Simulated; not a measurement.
# Br2K2F8, r2SCAN: a self-consistent calculation at fixed positions

Program: an electronic-structure code (development build), plane waves with its own PAW datasets. The cell is strained, with displaced atoms. It was generated, and needn't be a real material.

## Input

Lengths are in Å, energies in eV and positions fractional. Keys for the starting density, mixing and convergence are left out.

```yaml
crystal:
  lattice:
    - [-0.076038, 6.274054, 0.193684]
    - [6.181665, -0.076038, -0.150507]
    - [3.189147, 2.923564, -5.432719]
  atoms:
    - { symbol: Br, position: [0.537335, 0.025062, 0.010263] }
    - { symbol: Br, position: [0.017286, 0.533918, 0.986611] }
    - { symbol: K, position: [0.768706, 0.706524, 0.543703] }
    - { symbol: K, position: [0.250765, 0.319453, 0.464815] }
    - { symbol: F, position: [0.523222, 0.040375, 0.259414] }
    - { symbol: F, position: [0.037208, 0.228164, 0.231661] }
    - { symbol: F, position: [0.207768, 0.700397, 0.264359] }
    - { symbol: F, position: [0.695225, 0.527664, 0.243673] }
    - { symbol: F, position: [0.958569, 0.760466, 0.767749] }
    - { symbol: F, position: [0.458665, 0.980288, 0.764386] }
    - { symbol: F, position: [0.290789, 0.449177, 0.751427] }
    - { symbol: F, position: [0.812253, 0.296158, 0.748947] }
kpoints:
  mp_grid: { grid: [3, 4, 4], shift: [0.0, 0.5, 0.0] }
magnetization:
  spin_polarized: false
scf:
  occupations: { method: fermi_dirac, width: 0.0391 }
  lower_state_search: "off"
hamiltonian:
  pseudopotentials: { kind: paw }
  xc: r2scan
basis:
  ecutwfc: 500
```

## Result

- Free energy: -15143.7392 eV per cell, -1261.9783 eV per atom (its zero depends on the PAW datasets)
- Energy extrapolated to zero smearing: -15143.7392 eV per cell
- Valence electrons: 88
- k-points at the start of the run: 24
- Spin: not polarised

Electrons near each atom are the smooth valence density's integral over a sphere (radii in Å: Br 1.40, K 1.40, F 0.96). The spheres may overlap, only waves up to 11 Å⁻¹ are summed, and the values aren't ionic charges.

| Atom | Electrons |
|---|---|
| Br 1 | 6.50 |
| Br 2 | 6.76 |
| K 3 | 7.87 |
| K 4 | 7.94 |
| F 5 | 6.74 |
| F 6 | 6.71 |
| F 7 | 6.66 |
| F 8 | 6.63 |
| F 9 | 6.82 |
| F 10 | 6.64 |
| F 11 | 6.62 |
| F 12 | 6.69 |

Long-wave Fourier components of the smooth valence density, as its integral over the cell times exp(-iG·r), in electrons:

| h k l | d, Å | Re | Im |
|---|---|---|---|
| 1 0 0 | 5.580 | 1.12 | -0.63 |
| 0 1 1 | 5.485 | 2.08 | -0.79 |
| 0 0 1 | 5.442 | -2.73 | 0.43 |
| 1 0 1 | 5.288 | -3.38 | 3.39 |
| 0 1 0 | 5.263 | -7.33 | -1.14 |
| 1 -1 0 | 4.447 | -10.6 | -0.67 |
| 1 1 1 | 4.349 | -8.42 | -3.05 |
| 1 -1 -1 | 3.584 | -17.9 | -0.84 |
| 1 1 0 | 3.413 | -18.9 | 3.17 |
| 1 1 2 | 3.382 | -17.9 | 3.60 |
| 1 -1 1 | 3.317 | -13.0 | -0.29 |
| 1 0 -1 | 3.227 | 3.22 | -0.78 |
| 0 1 2 | 3.196 | 0.26 | 2.30 |
| 2 0 1 | 3.132 | -6.48 | -2.90 |

This state isn't known to be the ground state.
